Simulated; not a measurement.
# Tb2Ru2As2O2, r2SCAN: a self-consistent calculation at fixed positions

Program: an electronic-structure code (development build), plane waves with its own PAW datasets. The cell is strained, with displaced atoms. It was generated, and needn't be a real material.

## Input

Lengths are in Å, energies in eV and positions fractional. Keys for the starting density, mixing and convergence are left out.

```yaml
crystal:
  lattice:
    - [3.831611, 0.059539, -0.015728]
    - [0.059539, 3.879316, 0.041715]
    - [-0.031534, 0.083639, 7.852525]
  atoms:
    - { symbol: Tb, position: [0.238631, 0.268245, 0.128211] }
    - { symbol: Tb, position: [0.744574, 0.707161, 0.875125] }
    - { symbol: Ru, position: [0.763677, 0.265184, 0.471695] }
    - { symbol: Ru, position: [0.210573, 0.698644, 0.481493] }
    - { symbol: As, position: [0.236471, 0.239633, 0.689302] }
    - { symbol: As, position: [0.691365, 0.727943, 0.32705] }
    - { symbol: O, position: [0.718216, 0.185356, 0.985925] }
    - { symbol: O, position: [0.190909, 0.778229, 0.003385] }
kpoints:
  mp_grid: { grid: [5, 5, 3], shift: [0.5, 0.5, 0.0] }
magnetization:
  spin_polarized: false
scf:
  occupations: { method: fermi_dirac, width: 0.0122 }
  lower_state_search: standard
hamiltonian:
  pseudopotentials: { kind: paw }
  xc: r2scan
basis:
  ecutwfc: 500
```

## Result

- Free energy: -42557.3437 eV per cell, -5319.6680 eV per atom (its zero depends on the PAW datasets)
- Energy extrapolated to zero smearing: -42557.3427 eV per cell
- Valence electrons: 112
- k-points at the start of the run: 38
- Spin: not polarised

Electrons near each atom are the smooth valence density's integral over a sphere (radii in Å: Tb 1.40, Ru 1.40, As 1.40, O 0.95). The spheres may overlap, only waves up to 11 Å⁻¹ are summed, and the values aren't ionic charges.

| Atom | Electrons |
|---|---|
| Tb 1 | 17.10 |
| Tb 2 | 17.29 |
| Ru 3 | 15.80 |
| Ru 4 | 15.76 |
| As 5 | 14.40 |
| As 6 | 15.30 |
| O 7 | 5.86 |
| O 8 | 5.88 |

Long-wave Fourier components of the smooth valence density, as its integral over the cell times exp(-iG·r), in electrons:

| h k l | d, Å | Re | Im |
|---|---|---|---|
| 0 0 1 | 7.851 | -5.12 | -3.60 |
| 0 0 2 | 3.925 | 17.2 | 9.13 |
| 0 1 0 | 3.877 | -7.99 | -0.72 |
| 1 0 0 | 3.830 | 2.01 | -0.14 |
| 0 1 1 | 3.507 | 6.00 | 1.12 |
| 1 0 -1 | 3.454 | -2.07 | -3.21 |
| 0 1 -1 | 3.447 | 2.66 | -1.70 |
| 1 0 1 | 3.431 | 0.18 | 2.32 |
| 0 1 2 | 2.789 | -34.6 | -1.69 |
| 1 1 0 | 2.768 | -14.8 | -2.36 |
| 1 0 -2 | 2.753 | 42.3 | 6.29 |
| 1 0 2 | 2.730 | -32.3 | -1.62 |
| 0 1 -2 | 2.729 | 32.4 | 6.03 |
| 1 -1 0 | 2.683 | 14.0 | 1.07 |

This state isn't known to be the ground state.
